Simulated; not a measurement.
# Mn2V2O6, PBE +U: a self-consistent calculation at fixed positions

Program: an electronic-structure code (development build), plane waves with its own PAW datasets. The cell is a known structure type with other elements put in, at an estimated volume. It was generated, and needn't be a real material.

## Input

Lengths are in Å, energies in eV and positions fractional. Keys for the starting density, mixing and convergence are left out.

```yaml
crystal:
  lattice:
    - [5.20693722, 0.0, 0.0]
    - [-2.60346861, 4.50934031, 0.0]
    - [0.0, -3.00622318, 4.80229864]
  atoms:
    - { symbol: Mn, position: [0.35732, 0.71464, 0.07196], spin: 4.5 }
    - { symbol: Mn, position: [0.64268, 0.28536, 0.92804], spin: 4.5 }
    - { symbol: V, position: [0.14748, 0.29496, 0.44244], spin: 2.0 }
    - { symbol: V, position: [0.85252, 0.70504, 0.55756], spin: 2.0 }
    - { symbol: O, position: [0.56342, 0.51441, 0.73425] }
    - { symbol: O, position: [0.21984, 0.78326, 0.73425] }
    - { symbol: O, position: [0.95099, 0.17083, 0.73425] }
    - { symbol: O, position: [0.43658, 0.48559, 0.26575] }
    - { symbol: O, position: [0.78016, 0.21674, 0.26575] }
    - { symbol: O, position: [0.04901, 0.82917, 0.26575] }
kpoints:
  mp_grid: { grid: [4, 5, 4], shift: [0.0, 0.0, 0.5] }
magnetization:
  spin_polarized: true
scf:
  occupations: { method: cold, width: 0.1585 }
hamiltonian:
  pseudopotentials: { kind: paw }
  xc: pbe
  hubbard:
    projectors: all-electron-ortho-atomic
    sites:
      - { species: Mn, l: d, u: 4.38, j: 0.55 }
      - { species: V, l: d, u: 3.35, j: 0.49 }
basis:
  ecutwfc: 420
```

## Result

- Free energy: -17025.1482 eV per cell, -1702.5148 eV per atom (its zero depends on the PAW datasets)
- Energy extrapolated to zero smearing: -17025.1482 eV per cell
- Valence electrons: 92
- k-points at the start of the run: 40
- Spin: collinear
- Total spin moment of the cell: about 12.0 μB

Electrons near each atom are the smooth valence density's integral over a sphere (radii in Å: Mn 1.40, V 1.40, O 0.95). The spheres may overlap, only waves up to 11 Å⁻¹ are summed, and the values aren't ionic charges. The spin moments are the program's own, from other spheres that don't overlap.

| Atom | Electrons | Spin moment, μB |
|---|---|---|
| Mn 1 | 14.10 | 4.12 |
| Mn 2 | 14.10 | 4.12 |
| V 3 | 12.78 | 1.02 |
| V 4 | 12.78 | 1.02 |
| O 5 | 5.70 | -0.02 |
| O 6 | 5.70 | -0.02 |
| O 7 | 5.70 | -0.03 |
| O 8 | 5.70 | -0.02 |
| O 9 | 5.70 | -0.02 |
| O 10 | 5.70 | -0.03 |

Long-wave Fourier components of the smooth valence density, as the integral over the cell of the density times exp(-iG·r), in electrons:

| h k l | d, Å | Re | Im |
|---|---|---|---|
| 0 0 1 | 4.802 | -0.09 | 0.00 |
| 0 1 -1 | 4.303 | -0.80 | 0.00 |
| 1 0 0 | 4.303 | -0.80 | 0.00 |
| 1 -1 0 | 4.303 | -0.80 | 0.00 |
| 0 1 0 | 3.822 | -13.5 | 0.00 |
| 1 0 -1 | 3.822 | -13.5 | 0.00 |
| 1 -1 1 | 3.822 | -13.5 | 0.00 |
| 0 1 -2 | 2.814 | -28.7 | 0.00 |
| 1 0 1 | 2.814 | -28.7 | 0.00 |
| 1 -1 -1 | 2.814 | -28.7 | 0.00 |
| 1 1 -1 | 2.603 | 21.9 | 0.00 |
| 1 -2 1 | 2.603 | 21.9 | 0.00 |
| 2 -1 0 | 2.603 | 21.9 | 0.00 |
| 0 1 1 | 2.428 | 1.78 | 0.00 |

This state isn't known to be the ground state.
